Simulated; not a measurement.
# Ga8Se8, LDA: a self-consistent calculation at fixed positions

Program: an electronic-structure code (development build), plane waves with its own PAW datasets. The cell is a slab in vacuum. It was generated, and needn't be a real material.

## Input

Lengths are in Å, energies in eV and positions fractional. Keys for the starting density, mixing and convergence are left out.

```yaml
crystal:
  lattice:
    - [3.751833, 0.0, 0.0]
    - [-1.983665, 3.182731, 0.0]
    - [0.0, 0.0, 48.71821382]
  atoms:
    - { symbol: Ga, position: [0.419904, 0.815893, 0.34288265] }
    - { symbol: Ga, position: [0.482426, 0.002261, 0.68105692] }
    - { symbol: Ga, position: [0.66301, 0.312855, 0.17616305] }
    - { symbol: Ga, position: [0.769423, 0.57956, 0.51315661] }
    - { symbol: Ga, position: [0.355879, 0.687331, 0.24212893] }
    - { symbol: Ga, position: [0.490586, 0.959088, 0.57935373] }
    - { symbol: Ga, position: [0.747903, 0.475677, 0.41321322] }
    - { symbol: Ga, position: [0.879621, 0.735329, 0.74720516] }
    - { symbol: Se, position: [0.436266, 0.857034, 0.43674667] }
    - { symbol: Se, position: [0.524317, 0.099341, 0.77637991] }
    - { symbol: Se, position: [0.679568, 0.382834, 0.26747576] }
    - { symbol: Se, position: [0.816715, 0.644885, 0.60553064] }
    - { symbol: Se, position: [0.430881, 0.883065, 0.48761612] }
    - { symbol: Se, position: [0.524578, 0.103411, 0.82383695] }
    - { symbol: Se, position: [0.727121, 0.441779, 0.3185257] }
    - { symbol: Se, position: [0.829915, 0.683254, 0.65804143] }
kpoints:
  mp_grid: { grid: [6, 6, 1], shift: [0.0, 0.0, 0.0] }
magnetization:
  spin_polarized: false
scf:
  occupations: { method: fermi_dirac }
hamiltonian:
  pseudopotentials: { kind: paw }
  xc: lda
basis:
  ecutwfc: 420
```

## Result

- Free energy: -72720.0128 eV per cell, -4545.0008 eV per atom (its zero depends on the PAW datasets)
- Energy extrapolated to zero smearing: -72719.9260 eV per cell
- Valence electrons: 232
- k-points at the start of the run: 20
- Spin: not polarised

Electrons near each atom are the smooth valence density's integral over a sphere (radii in Å: Ga 1.40, Se 1.40). The spheres may overlap, only waves up to 11 Å⁻¹ are summed, and the values aren't ionic charges.

| Atom | Electrons |
|---|---|
| Ga 1 | 12.06 |
| Ga 2 | 12.08 |
| Ga 3 | 11.49 |
| Ga 4 | 11.99 |
| Ga 5 | 12.01 |
| Ga 6 | 11.96 |
| Ga 7 | 12.10 |
| Ga 8 | 11.89 |
| Se 9 | 15.23 |
| Se 10 | 15.12 |
| Se 11 | 15.15 |
| Se 12 | 15.11 |
| Se 13 | 15.16 |
| Se 14 | 14.77 |
| Se 15 | 15.19 |
| Se 16 | 15.17 |

Long-wave Fourier components of the smooth valence density, as its integral over the cell times exp(-iG·r), in electrons:

| h k l | d, Å | Re | Im |
|---|---|---|---|
| 0 0 1 | 48.718 | -92.4 | 5.35 |
| 0 0 2 | 24.359 | -47.4 | 5.74 |
| 0 0 3 | 16.239 | -3.41 | 0.86 |
| 0 0 4 | 12.180 | 20.1 | -8.48 |
| 0 0 5 | 9.744 | 13.0 | -20.6 |
| 0 0 6 | 8.120 | 9.49 | 39.0 |
| 0 0 7 | 6.960 | -8.31 | -11.2 |
| 0 0 8 | 6.090 | -10.7 | -8.95 |
| 0 0 9 | 5.413 | 3.35 | -3.90 |
| 0 0 10 | 4.872 | -4.83 | 4.59 |
| 0 0 11 | 4.429 | -38.7 | 20.3 |
| 0 0 12 | 4.060 | 95.1 | -29.3 |
| 0 0 13 | 3.748 | -36.1 | 8.40 |
| 0 0 14 | 3.480 | -29.5 | 4.58 |

This state isn't known to be the ground state.
